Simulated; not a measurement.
# Cr2Cl4, r2SCAN +U: a self-consistent calculation at fixed positions

Program: an electronic-structure code (development build), plane waves with its own PAW datasets. The cell matches entry 2310476 of the Crystallography Open Database, at 1.035 times its volume per atom.

## Input

Lengths are in Å, energies in eV and positions fractional. Keys for the starting density, mixing and convergence are left out.

```yaml
crystal:
  lattice:
    - [6.69681386, 0.0, 0.0]
    - [0.0, 6.02521072, 0.0]
    - [0.0, 0.0, 3.51984779]
  atoms:
    - { symbol: Cr, position: [0.0, 0.0, 0.0] }
    - { symbol: Cr, position: [0.5, 0.5, 0.5] }
    - { symbol: Cl, position: [0.359, 0.27, 0.0] }
    - { symbol: Cl, position: [0.641, 0.73, 0.0] }
    - { symbol: Cl, position: [0.859, 0.23, 0.5] }
    - { symbol: Cl, position: [0.141, 0.77, 0.5] }
kpoints:
  mp_grid: { grid: [3, 3, 5], shift: [0.5, 0.5, 0.5] }
magnetization:
  spin_polarized: false
scf:
  occupations: { method: fermi_dirac, width: 0.0323 }
  lower_state_search: "off"
hamiltonian:
  pseudopotentials: { kind: paw }
  xc: r2scan
  hubbard:
    projectors: all-electron-ortho-atomic
    sites: [{ species: Cr, l: d, u_eff: 5.17 }]
basis:
  ecutwfc: 500
```

## Result

- Free energy: -11097.9675 eV per cell, -1849.6613 eV per atom (its zero depends on the PAW datasets)
- Energy extrapolated to zero smearing: -11097.9675 eV per cell
- Valence electrons: 56
- k-points at the start of the run: 12
- Spin: not polarised

Electrons near each atom are the smooth valence density's integral over a sphere (radii in Å: Cr 1.40, Cl 1.28). The spheres may overlap, only waves up to 11 Å⁻¹ are summed, and the values aren't ionic charges.

| Atom | Electrons |
|---|---|
| Cr 1 | 12.85 |
| Cr 2 | 12.85 |
| Cl 3 | 6.29 |
| Cl 4 | 6.29 |
| Cl 5 | 6.29 |
| Cl 6 | 6.29 |

Eigenvalues of the Hubbard occupation matrices (for one spin):

- Cr 1 3d: 0.04 0.07 0.17 0.99 0.99
- Cr 2 3d: 0.04 0.07 0.17 0.99 0.99

Long-wave Fourier components of the smooth valence density, as its integral over the cell times exp(-iG·r), in electrons:

| h k l | d, Å | Re | Im |
|---|---|---|---|
| 1 1 0 | 4.479 | 24.0 | 0.00 |
| 1 -1 0 | 4.479 | 24.0 | 0.00 |
| 2 0 0 | 3.348 | 16.6 | 0.00 |
| 1 0 1 | 3.116 | 9.39 | 0.00 |
| 1 0 -1 | 3.116 | 9.39 | 0.00 |
| 0 1 1 | 3.039 | 16.7 | 0.00 |
| 0 1 -1 | 3.039 | 16.7 | 0.00 |
| 0 2 0 | 3.013 | 5.01 | 0.00 |
| 2 1 0 | 2.927 | 13.2 | 0.00 |
| 2 -1 0 | 2.927 | -13.2 | 0.00 |
| 1 1 1 | 2.768 | -9.40 | 0.00 |
| 1 1 -1 | 2.768 | -9.40 | 0.00 |
| 1 -1 1 | 2.768 | 9.40 | 0.00 |
| 1 -1 -1 | 2.768 | 9.40 | 0.00 |

This state isn't known to be the ground state.
